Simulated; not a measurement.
# Fe2Ni4S8, LDA +U: a self-consistent calculation at fixed positions

Program: an electronic-structure code (development build), plane waves with its own PAW datasets. The cell matches entry 9000978 of the Crystallography Open Database, at 0.989 times its volume per atom.

## Input

Lengths are in Å, energies in eV and positions fractional. Keys for the starting density, mixing and convergence are left out.

```yaml
crystal:
  lattice:
    - [0.0, 4.71560153, 4.71560153]
    - [4.71560153, 0.0, 4.71560153]
    - [4.71560153, 4.71560153, 0.0]
  atoms:
    - { symbol: Fe, position: [0.125, 0.125, 0.125] }
    - { symbol: Fe, position: [0.875, 0.875, 0.875] }
    - { symbol: Ni, position: [0.5, 0.5, 0.5] }
    - { symbol: Ni, position: [0.0, 0.5, 0.5] }
    - { symbol: Ni, position: [0.5, 0.5, 0.0] }
    - { symbol: Ni, position: [0.5, 0.0, 0.5] }
    - { symbol: S, position: [0.259, 0.259, 0.259] }
    - { symbol: S, position: [0.277, 0.741, 0.741] }
    - { symbol: S, position: [0.259, 0.259, 0.723] }
    - { symbol: S, position: [0.741, 0.277, 0.741] }
    - { symbol: S, position: [0.723, 0.259, 0.259] }
    - { symbol: S, position: [0.741, 0.741, 0.741] }
    - { symbol: S, position: [0.259, 0.723, 0.259] }
    - { symbol: S, position: [0.741, 0.741, 0.277] }
kpoints:
  mp_grid: { grid: [4, 4, 4], shift: [0.0, 0.0, 0.0] }
magnetization:
  spin_polarized: false
scf:
  occupations: { method: fermi_dirac }
  lower_state_search: "off"
hamiltonian:
  pseudopotentials: { kind: paw }
  xc: lda
  hubbard:
    projectors: all-electron-ortho-atomic
    sites:
      - { species: Fe, l: d, u: 4.3, j: 0.5 }
      - { species: Ni, l: d, u: 6.73, j: 0.98 }
basis:
  ecutwfc: 420
```

## Result

- Free energy: -38878.0425 eV per cell, -2777.0030 eV per atom (its zero depends on the PAW datasets)
- Energy extrapolated to zero smearing: -38877.8955 eV per cell
- Valence electrons: 152
- k-points at the start of the run: 8
- Spin: not polarised

Electrons near each atom are the smooth valence density's integral over a sphere (radii in Å: Fe 1.40, Ni 1.38, S 1.32). The spheres may overlap, only waves up to 11 Å⁻¹ are summed, and the values aren't ionic charges.

| Atom | Electrons |
|---|---|
| Fe 1 | 16.16 |
| Fe 2 | 16.16 |
| Ni 3 | 18.28 |
| Ni 4 | 18.28 |
| Ni 5 | 18.28 |
| Ni 6 | 18.28 |
| S 7 | 5.44 |
| S 8 | 5.44 |
| S 9 | 5.44 |
| S 10 | 5.44 |
| S 11 | 5.44 |
| S 12 | 5.44 |
| S 13 | 5.44 |
| S 14 | 5.44 |

Eigenvalues of the Hubbard occupation matrices (for one spin):

- Fe 1 3d: 0.57 0.57 0.57 0.89 0.89
- Fe 2 3d: 0.57 0.57 0.57 0.89 0.89
- Ni 3 3d: 0.74 0.74 0.97 0.98 0.98
- Ni 4 3d: 0.74 0.74 0.97 0.98 0.98
- Ni 5 3d: 0.74 0.74 0.97 0.98 0.98
- Ni 6 3d: 0.74 0.74 0.97 0.98 0.98

Long-wave Fourier components of the smooth valence density, as its integral over the cell times exp(-iG·r), in electrons:

| h k l | d, Å | Re | Im |
|---|---|---|---|
| 0 0 1 | 5.445 | -15.6 | 0.00 |
| 0 1 0 | 5.445 | -15.6 | 0.00 |
| 1 0 0 | 5.445 | -15.6 | 0.00 |
| 1 1 1 | 5.445 | 15.6 | 0.00 |
| 0 1 -1 | 3.334 | 24.4 | 0.00 |
| 1 0 -1 | 3.334 | 24.4 | 0.00 |
| 1 1 2 | 3.334 | -24.4 | 0.00 |
| 1 2 1 | 3.334 | -24.4 | 0.00 |
| 1 -1 0 | 3.334 | 24.4 | 0.00 |
| 2 1 1 | 3.334 | -24.4 | 0.00 |
| 0 1 2 | 2.844 | -41.7 | 0.00 |
| 0 2 1 | 2.844 | -41.7 | 0.00 |
| 1 0 2 | 2.844 | -41.7 | 0.00 |
| 1 1 -1 | 2.844 | 41.7 | 0.00 |

This state isn't known to be the ground state.
